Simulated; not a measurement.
# In2Co3S2, PBE: a self-consistent calculation at fixed positions

Program: an electronic-structure code (development build), plane waves with its own PAW datasets. The cell is a crystal's, with a point defect. It was generated, and needn't be a real material.

## Input

Lengths are in Å, energies in eV and positions fractional. Keys for the starting density, mixing and convergence are left out.

```yaml
crystal:
  lattice:
    - [-0.0069, -3.080355, 4.425199]
    - [2.62186, -1.635243, -4.427802]
    - [2.975828, 1.643855, 4.425111]
  atoms:
    - { symbol: In, position: [0.983458, 0.975759, 0.998696] }
    - { symbol: In, position: [0.984557, 0.465871, 0.501776] }
    - { symbol: Co, position: [0.510691, 0.003628, 0.50203] }
    - { symbol: Co, position: [0.980405, 0.984114, 0.482875] }
    - { symbol: S, position: [0.736663, 0.298214, 0.839811] }
    - { symbol: S, position: [0.272397, 0.713031, 0.164327] }
    - { symbol: Co, position: [0.543447, 0.522499, 0.507018] }
kpoints:
  mp_grid: { grid: [4, 4, 4], shift: [0.0, 0.5, 0.0] }
magnetization:
  spin_polarized: true
  magnetic_field: -3.94
scf:
  occupations: { method: fermi_dirac, width: 0.0102 }
hamiltonian:
  pseudopotentials: { kind: paw }
  xc: pbe
total_charge: 1
basis:
  ecutwfc: 420
```

## Result

- Free energy: -28386.4181 eV per cell, -4055.2026 eV per atom (its zero depends on the PAW datasets)
- Energy extrapolated to zero smearing: -28386.4172 eV per cell
- Valence electrons: 88
- k-points at the start of the run: 32
- Spin: collinear
- Total spin moment of the cell: about -3.6 μB

Electrons near each atom are the smooth valence density's integral over a sphere (radii in Å: In 1.40, Co 1.39, S 1.32). The spheres may overlap, only waves up to 11 Å⁻¹ are summed, and the values aren't ionic charges. The spin moments are the program's own, from other spheres that don't overlap.

| Atom | Electrons | Spin moment, μB |
|---|---|---|
| In 1 | 11.39 | 0.00 |
| In 2 | 12.25 | 0.01 |
| Co 3 | 16.83 | -0.76 |
| Co 4 | 16.90 | -0.92 |
| S 5 | 5.65 | 0.00 |
| S 6 | 5.40 | 0.00 |
| Co 7 | 16.10 | -2.03 |

Long-wave Fourier components of the smooth valence density, as its integral over the cell times exp(-iG·r), in electrons:

| h k l | d, Å | Re | Im |
|---|---|---|---|
| 0 0 1 | 4.640 | -39.9 | -0.63 |
| 0 1 0 | 4.435 | 12.8 | 2.64 |
| 1 -1 1 | 4.426 | 3.87 | -1.85 |
| 1 0 0 | 4.425 | 4.45 | 8.73 |
| 1 -1 0 | 3.886 | 7.15 | -0.31 |
| 1 0 1 | 3.876 | 7.02 | -8.24 |
| 0 1 -1 | 3.874 | -3.35 | 2.39 |
| 0 1 1 | 2.796 | 4.91 | -1.95 |
| 1 0 -1 | 2.790 | 15.3 | -3.84 |
| 1 -1 2 | 2.787 | 14.8 | 1.76 |
| 1 -2 1 | 2.700 | 16.2 | -0.06 |
| 1 1 0 | 2.696 | 14.8 | -1.69 |
| 2 -1 1 | 2.696 | 5.12 | -6.57 |
| 1 -1 -1 | 2.395 | -1.52 | 0.56 |

This state isn't known to be the ground state.
